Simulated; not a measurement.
# KF6VRb2, LDA +U: a self-consistent calculation at fixed positions

Program: an electronic-structure code (development build), plane waves with its own PAW datasets. The cell is a known structure type with other elements put in, at an estimated volume. It was generated, and needn't be a real material.

## Input

Lengths are in Å, energies in eV and positions fractional. Keys for the starting density, mixing and convergence are left out.

```yaml
crystal:
  lattice:
    - [0.0, 4.394108, 4.394108]
    - [4.394108, 0.0, 4.394108]
    - [4.394108, 4.394108, 0.0]
  atoms:
    - { symbol: K, position: [0.5, 0.5, 0.5] }
    - { symbol: F, position: [0.776, 0.224, 0.224] }
    - { symbol: F, position: [0.224, 0.776, 0.224] }
    - { symbol: F, position: [0.224, 0.776, 0.776] }
    - { symbol: F, position: [0.776, 0.224, 0.776] }
    - { symbol: F, position: [0.224, 0.224, 0.776] }
    - { symbol: F, position: [0.776, 0.776, 0.224] }
    - { symbol: V, position: [0.0, 0.0, 0.0] }
    - { symbol: Rb, position: [0.25, 0.25, 0.25] }
    - { symbol: Rb, position: [0.75, 0.75, 0.75] }
kpoints:
  mp_grid: { grid: [4, 4, 4], shift: [0.0, 0.0, 0.0] }
magnetization:
  spin_polarized: true
scf:
  occupations: { method: fermi_dirac, width: 0.0652 }
hamiltonian:
  pseudopotentials: { kind: paw }
  xc: lda
  hubbard:
    projectors: all-electron-ortho-atomic
    sites: [{ species: V, l: d, u_eff: 4.05 }, { species: F, l: p, u_eff: 0.0 }]
    v: [{ species: [V, F], l: [d, p], v: 1.06, r_cut: 2.362 }]
basis:
  ecutwfc: 420
```

## Result

- Free energy: -15471.5172 eV per cell, -1547.1517 eV per atom (its zero depends on the PAW datasets)
- Energy extrapolated to zero smearing: -15471.5172 eV per cell
- Valence electrons: 82
- k-points at the start of the run: 36 (the crystal's symmetry wasn't imposed)
- Spin: collinear
- Total spin moment of the cell: about 2.0 μB

Electrons near each atom are the smooth valence density's integral over a sphere (radii in Å: K 1.40, F 0.96, V 1.40, Rb 1.40). The spheres may overlap, only waves up to 11 Å⁻¹ are summed, and the values aren't ionic charges. The spin moments are the program's own, from other spheres that don't overlap.

| Atom | Electrons | Spin moment, μB |
|---|---|---|
| K 1 | 8.00 | 0.00 |
| F 2 | 6.69 | 0.01 |
| F 3 | 6.69 | 0.01 |
| F 4 | 6.69 | 0.01 |
| F 5 | 6.69 | 0.01 |
| F 6 | 6.69 | 0.01 |
| F 7 | 6.69 | 0.01 |
| V 8 | 12.77 | 1.53 |
| Rb 9 | 7.43 | 0.00 |
| Rb 10 | 7.43 | 0.00 |

Long-wave Fourier components of the smooth valence density, as its integral over the cell times exp(-iG·r), in electrons:

| h k l | d, Å | Re | Im |
|---|---|---|---|
| 0 0 1 | 5.074 | 9.90 | 0.00 |
| 0 1 0 | 5.074 | 9.93 | 0.00 |
| 1 0 0 | 5.074 | 9.90 | 0.00 |
| 1 1 1 | 5.074 | 9.90 | 0.00 |
| 0 1 1 | 4.394 | 18.1 | 0.00 |
| 1 0 1 | 4.394 | 18.1 | 0.00 |
| 1 1 0 | 4.394 | 18.1 | 0.00 |
| 0 1 -1 | 3.107 | 12.3 | 0.00 |
| 1 0 -1 | 3.107 | 12.2 | 0.00 |
| 1 1 2 | 3.107 | 12.2 | 0.00 |
| 1 2 1 | 3.107 | 12.3 | 0.00 |
| 1 -1 0 | 3.107 | 12.3 | 0.00 |
| 2 1 1 | 3.107 | 12.2 | 0.00 |
| 0 1 2 | 2.650 | 1.46 | 0.00 |

This state isn't known to be the ground state.
